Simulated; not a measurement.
# O8Mn3K, a composed functional: a self-consistent calculation at fixed positions

Program: an electronic-structure code (development build), plane waves with its own PAW datasets. The cell is a known structure type with other elements put in, at an estimated volume. It was generated, and needn't be a real material.

## Input

Lengths are in Å, energies in eV and positions fractional. Keys for the starting density, mixing and convergence are left out.

```yaml
crystal:
  lattice:
    - [4.28636798, 2.7265553, 0.0]
    - [4.28636798, -2.7265553, 0.0]
    - [0.8827737, 0.0, -7.57169163]
  atoms:
    - { symbol: O, position: [0.225, 0.225, 0.449] }
    - { symbol: O, position: [0.775, 0.775, 0.551] }
    - { symbol: O, position: [0.274, 0.774, 0.685] }
    - { symbol: O, position: [0.226, 0.726, 0.315] }
    - { symbol: O, position: [0.726, 0.226, 0.315] }
    - { symbol: O, position: [0.774, 0.274, 0.685] }
    - { symbol: Mn, position: [0.0, 0.0, 0.5] }
    - { symbol: Mn, position: [0.625, 0.625, 0.707] }
    - { symbol: Mn, position: [0.375, 0.375, 0.293] }
    - { symbol: K, position: [0.0, 0.0, 0.0] }
    - { symbol: O, position: [0.682, 0.682, 0.892] }
    - { symbol: O, position: [0.318, 0.318, 0.108] }
kpoints:
  mp_grid: { grid: [4, 4, 3], shift: [0.0, 0.0, 0.0] }
magnetization:
  spin_polarized: false
scf:
  occupations: { method: fermi_dirac }
  lower_state_search: "off"
hamiltonian:
  pseudopotentials: { kind: paw }
  xc: { exchange: { rpbe: 0.78, slater: 0.22 }, correlation: pbesol }
basis:
  ecutwfc: 420
```

## Result

- Free energy: -17719.1192 eV per cell, -1476.5933 eV per atom (its zero depends on the PAW datasets)
- Energy extrapolated to zero smearing: -17718.9955 eV per cell
- Valence electrons: 102
- k-points at the start of the run: 17
- Spin: not polarised

Electrons near each atom are the smooth valence density's integral over a sphere (radii in Å: O 0.95, Mn 1.40, K 1.40). The spheres may overlap, only waves up to 11 Å⁻¹ are summed, and the values aren't ionic charges.

| Atom | Electrons |
|---|---|
| O 1 | 5.69 |
| O 2 | 5.69 |
| O 3 | 5.72 |
| O 4 | 5.72 |
| O 5 | 5.72 |
| O 6 | 5.72 |
| Mn 7 | 15.22 |
| Mn 8 | 18.47 |
| Mn 9 | 18.47 |
| K 10 | 7.83 |
| O 11 | 5.74 |
| O 12 | 5.74 |

Long-wave Fourier components of the smooth valence density, as its integral over the cell times exp(-iG·r), in electrons:

| h k l | d, Å | Re | Im |
|---|---|---|---|
| 0 0 1 | 7.572 | -24.4 | 0.00 |
| 0 1 0 | 4.592 | -1.05 | 0.00 |
| 1 0 0 | 4.592 | -1.05 | 0.00 |
| 1 1 0 | 4.258 | 21.7 | 0.00 |
| 0 1 1 | 4.040 | -30.9 | 0.00 |
| 1 0 1 | 4.040 | -30.9 | 0.00 |
| 1 1 1 | 3.909 | 22.4 | 0.00 |
| 0 1 -1 | 3.822 | 18.6 | 0.00 |
| 1 0 -1 | 3.822 | 18.6 | 0.00 |
| 0 0 2 | 3.786 | -5.74 | 0.00 |
| 1 1 -1 | 3.540 | -39.2 | 0.00 |
| 0 1 2 | 3.015 | 32.7 | 0.00 |
| 1 0 2 | 3.015 | 32.7 | 0.00 |
| 1 1 2 | 3.007 | -10.4 | 0.00 |

This state isn't known to be the ground state.
